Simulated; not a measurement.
# S8Cs2Ni4Cu2, LDA +U: a self-consistent calculation at fixed positions

Program: an electronic-structure code (development build), plane waves with its own PAW datasets. The cell is a known structure type with other elements put in, then strained and with its atoms displaced. It was generated, and needn't be a real material.

## Input

Lengths are in Å, energies in eV and positions fractional. Keys for the starting density, mixing and convergence are left out.

```yaml
crystal:
  lattice:
    - [3.921804, 0.055484, 0.059965]
    - [1.864102, -6.517032, -0.125312]
    - [-0.214479, -0.318368, -13.729733]
  symmetry: { detect: false, time_reversal: true }
  atoms:
    - { symbol: S, position: [0.252731, 0.50913, 0.639931] }
    - { symbol: S, position: [0.739463, 0.512562, 0.135416] }
    - { symbol: Cs, position: [0.113075, 0.789747, 0.010849] }
    - { symbol: Cs, position: [0.857446, 0.195102, 0.496082] }
    - { symbol: S, position: [0.023881, 0.00865, 0.752615] }
    - { symbol: S, position: [0.986716, 0.026371, 0.263079] }
    - { symbol: S, position: [0.267626, 0.463742, 0.348801] }
    - { symbol: S, position: [0.771723, 0.514269, 0.856819] }
    - { symbol: Ni, position: [0.388732, 0.246207, 0.799107], spin: 2.0 }
    - { symbol: Ni, position: [0.601906, 0.761796, 0.309577], spin: 2.0 }
    - { symbol: Ni, position: [0.67157, 0.700996, 0.709845], spin: 2.0 }
    - { symbol: Ni, position: [0.375393, 0.2965, 0.198616], spin: 2.0 }
    - { symbol: S, position: [0.457967, 0.145221, 0.991423] }
    - { symbol: S, position: [0.512309, 0.861546, 0.483567] }
    - { symbol: Cu, position: [0.187791, 0.713873, 0.507873], spin: 1.0 }
    - { symbol: Cu, position: [0.831345, 0.307105, 0.013188], spin: 1.0 }
kpoints:
  mp_grid: { grid: [5, 3, 2], shift: [0.5, 0.0, 0.5] }
magnetization:
  spin_polarized: true
scf:
  occupations: { method: fermi_dirac, width: 0.0277 }
  lower_state_search: standard
hamiltonian:
  pseudopotentials: { kind: paw }
  xc: lda
  hubbard:
    projectors: all-electron-ortho-atomic
    sites:
      - { species: Cu, l: d, u_eff: 2.52 }
      - { species: Ni, l: d, u_eff: 1.63 }
basis:
  ecutwfc: 420
```

## Result

- Free energy: -54164.2993 eV per cell, -3385.2687 eV per atom (its zero depends on the PAW datasets)
- Energy extrapolated to zero smearing: -54164.2798 eV per cell
- Valence electrons: 176
- k-points at the start of the run: 15
- Spin: collinear
- Total spin moment of the cell: about 1.0 μB

Electrons near each atom are the smooth valence density's integral over a sphere (radii in Å: S 1.32, Cs 1.40, Ni 1.38, Cu 1.40). The spheres may overlap, only waves up to 11 Å⁻¹ are summed, and the values aren't ionic charges. The spin moments are the program's own, from other spheres that don't overlap.

| Atom | Electrons | Spin moment, μB |
|---|---|---|
| S 1 | 5.18 | -0.04 |
| S 2 | 5.21 | 0.01 |
| Cs 3 | 6.73 | 0.01 |
| Cs 4 | 6.75 | 0.01 |
| S 5 | 5.00 | 0.07 |
| S 6 | 5.01 | 0.05 |
| S 7 | 5.04 | 0.07 |
| S 8 | 5.10 | -0.01 |
| Ni 9 | 17.00 | 1.12 |
| Ni 10 | 16.96 | 1.15 |
| Ni 11 | 17.13 | -0.98 |
| Ni 12 | 17.15 | -0.86 |
| S 13 | 5.37 | 0.09 |
| S 14 | 5.79 | 0.04 |
| Cu 15 | 19.18 | 0.04 |
| Cu 16 | 18.92 | 0.06 |

Long-wave Fourier components of the smooth valence density, as its integral over the cell times exp(-iG·r), in electrons:

| h k l | d, Å | Re | Im |
|---|---|---|---|
| 0 0 1 | 13.714 | 0.04 | -1.00 |
| 0 0 2 | 6.857 | -9.37 | 0.01 |
| 0 1 0 | 6.537 | -18.0 | -0.53 |
| 0 1 1 | 6.010 | -6.43 | -48.5 |
| 0 1 -1 | 5.798 | -1.98 | -46.2 |
| 0 1 2 | 4.845 | -1.53 | 11.5 |
| 0 1 -2 | 4.626 | 3.30 | -7.26 |
| 0 0 3 | 4.571 | 0.41 | -8.75 |
| 0 1 3 | 3.830 | -1.82 | 19.4 |
| 1 0 0 | 3.783 | -21.0 | 0.74 |
| 1 1 0 | 3.726 | -5.17 | -0.89 |
| 1 0 -1 | 3.687 | 4.60 | 13.2 |
| 0 1 -3 | 3.667 | 0.25 | 17.2 |
| 1 1 -1 | 3.609 | -3.90 | -2.86 |

This state isn't known to be the ground state.
